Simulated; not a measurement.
# Si6Cl2H2, PBE: a self-consistent calculation at fixed positions

Program: an electronic-structure code (development build), plane waves with its own PAW datasets. The cell is a known structure type with other elements put in, at an estimated volume. It was generated, and needn't be a real material.

## Input

Lengths are in Å, energies in eV and positions fractional. Keys for the starting density, mixing and convergence are left out.

```yaml
crystal:
  lattice:
    - [5.691254, 0.0, 0.0]
    - [-2.845627, 4.928775, 0.0]
    - [0.0, 0.0, 6.447846]
  atoms:
    - { symbol: Si, position: [0.69166, 0.63432, 0.0] }
    - { symbol: Si, position: [0.05734, 0.69166, 0.5] }
    - { symbol: Si, position: [0.36568, 0.05734, 0.0] }
    - { symbol: Si, position: [0.30834, 0.36568, 0.5] }
    - { symbol: Si, position: [0.94266, 0.30834, 0.0] }
    - { symbol: Si, position: [0.63432, 0.94266, 0.5] }
    - { symbol: Cl, position: [0.6667, 0.3333, 0.08] }
    - { symbol: Cl, position: [0.3334, 0.6667, 0.58] }
    - { symbol: H, position: [0.6667, 0.3333, 0.231] }
    - { symbol: H, position: [0.3334, 0.6667, 0.731] }
kpoints:
  mp_grid: { grid: [4, 4, 3], shift: [0.0, 0.0, 0.0] }
magnetization:
  spin_polarized: false
scf:
  occupations: { method: fermi_dirac }
  lower_state_search: "off"
hamiltonian:
  pseudopotentials: { kind: paw }
  xc: pbe
total_charge: 1
basis:
  ecutwfc: 420
```

## Result

- Free energy: -5969.2730 eV per cell, -596.9273 eV per atom (its zero depends on the PAW datasets)
- Energy extrapolated to zero smearing: -5969.1998 eV per cell
- Valence electrons: 39
- k-points at the start of the run: 26
- Spin: not polarised

Electrons near each atom are the smooth valence density's integral over a sphere (radii in Å: Si 1.40, Cl 1.28, H 0.66). The spheres may overlap, only waves up to 11 Å⁻¹ are summed, and the values aren't ionic charges.

| Atom | Electrons |
|---|---|
| Si 1 | 3.97 |
| Si 2 | 3.97 |
| Si 3 | 3.97 |
| Si 4 | 3.97 |
| Si 5 | 3.97 |
| Si 6 | 3.97 |
| Cl 7 | 8.22 |
| Cl 8 | 8.22 |
| H 9 | 1.35 |
| H 10 | 1.35 |

Long-wave Fourier components of the smooth valence density, as its integral over the cell times exp(-iG·r), in electrons:

| h k l | d, Å | Re | Im |
|---|---|---|---|
| 0 1 0 | 4.929 | -6.56 | 0.00 |
| 1 0 0 | 4.929 | -6.56 | 0.00 |
| 1 -1 0 | 4.929 | -6.56 | 0.00 |
| 0 1 1 | 3.916 | -4.97 | -9.07 |
| 0 1 -1 | 3.916 | 4.97 | -9.07 |
| 1 0 1 | 3.916 | 4.98 | 9.07 |
| 1 0 -1 | 3.916 | -4.97 | 9.07 |
| 1 -1 1 | 3.916 | -4.98 | -9.07 |
| 1 -1 -1 | 3.916 | 4.97 | -9.07 |
| 0 0 2 | 3.224 | 10.1 | -6.54 |
| 1 1 0 | 2.846 | 5.22 | 0.00 |
| 1 -2 0 | 2.846 | 5.22 | 0.00 |
| 2 -1 0 | 2.846 | 5.22 | 0.00 |
| 0 1 2 | 2.698 | -1.25 | 2.68 |

This state isn't known to be the ground state.
